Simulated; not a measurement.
# F6CdPtIn2Au4Y2, r2SCAN: a self-consistent calculation at fixed positions

Program: an electronic-structure code (development build), plane waves with its own PAW datasets. The cell is a stack of two films. It was generated, and needn't be a real material.

## Input

Lengths are in Å, energies in eV and positions fractional. Keys for the starting density, mixing and convergence are left out.

```yaml
crystal:
  lattice:
    - [5.016901, -0.134726, -0.046228]
    - [2.38287, 4.440577, 0.022448]
    - [-0.113416, 0.119921, 12.081585]
  atoms:
    - { symbol: F, position: [0.248029, 0.420262, 0.268751] }
    - { symbol: F, position: [0.63096, 0.503024, 0.130915] }
    - { symbol: F, position: [0.129439, 0.558885, 0.016812] }
    - { symbol: F, position: [0.237907, 0.968305, 0.068335] }
    - { symbol: F, position: [0.841059, 0.889606, 0.203796] }
    - { symbol: F, position: [0.35024, 0.773686, 0.31066] }
    - { symbol: Cd, position: [0.557517, 0.073816, 0.363225] }
    - { symbol: Pt, position: [0.248008, 0.685106, 0.176716] }
    - { symbol: In, position: [0.853104, 0.649289, 0.581786] }
    - { symbol: In, position: [0.193103, 0.970453, 0.887572] }
    - { symbol: Au, position: [0.536373, 0.323151, 0.518439] }
    - { symbol: Au, position: [0.868919, 0.664077, 0.805464] }
    - { symbol: Au, position: [0.205728, 0.000424, 0.673944] }
    - { symbol: Au, position: [0.527358, 0.316557, 0.959138] }
    - { symbol: "Y", position: [0.170845, 0.985337, 0.463701] }
    - { symbol: "Y", position: [0.531744, 0.314799, 0.734864] }
kpoints:
  mp_grid: { grid: [4, 4, 2], shift: [0.0, 0.0, 0.0] }
magnetization:
  spin_polarized: false
scf:
  occupations: { method: methfessel_paxton, width: 0.0572 }
  lower_state_search: "off"
hamiltonian:
  pseudopotentials: { kind: paw }
  xc: r2scan
basis:
  ecutwfc: 500
```

## Result

- Free energy: -97254.5428 eV per cell, -6078.4089 eV per atom (its zero depends on the PAW datasets)
- Energy extrapolated to zero smearing: -97254.5428 eV per cell
- Valence electrons: 204
- k-points at the start of the run: 20
- Spin: not polarised

Electrons near each atom are the smooth valence density's integral over a sphere (radii in Å: F 0.96, Cd 1.40, Pt 1.40, In 1.40, Au 1.40, Y 1.40). The spheres may overlap, only waves up to 11 Å⁻¹ are summed, and the values aren't ionic charges.

| Atom | Electrons |
|---|---|
| F 1 | 6.98 |
| F 2 | 6.82 |
| F 3 | 6.75 |
| F 4 | 6.79 |
| F 5 | 6.80 |
| F 6 | 6.92 |
| Cd 7 | 19.30 |
| Pt 8 | 18.61 |
| In 9 | 11.53 |
| In 10 | 11.44 |
| Au 11 | 18.29 |
| Au 12 | 17.89 |
| Au 13 | 18.12 |
| Au 14 | 17.98 |
| Y 15 | 9.19 |
| Y 16 | 9.00 |

Long-wave Fourier components of the smooth valence density, as its integral over the cell times exp(-iG·r), in electrons:

| h k l | d, Å | Re | Im |
|---|---|---|---|
| 0 0 1 | 12.078 | -3.61 | 3.92 |
| 0 0 2 | 6.039 | -3.19 | -0.39 |
| 0 1 0 | 4.502 | 6.25 | 5.35 |
| 1 0 0 | 4.483 | -24.4 | -23.8 |
| 1 1 0 | 4.281 | 16.0 | 24.1 |
| 0 1 1 | 4.246 | -9.86 | 11.0 |
| 1 0 -1 | 4.239 | 23.2 | -29.1 |
| 0 1 -1 | 4.192 | -25.5 | 12.6 |
| 1 0 1 | 4.168 | -1.81 | 8.00 |
| 1 1 -1 | 4.042 | -6.30 | 12.8 |
| 1 1 1 | 4.027 | 31.2 | -10.0 |
| 0 0 3 | 4.026 | -4.37 | 6.57 |
| 1 0 -2 | 3.644 | -5.86 | 19.7 |
| 0 1 2 | 3.643 | 9.07 | -13.1 |

This state isn't known to be the ground state.
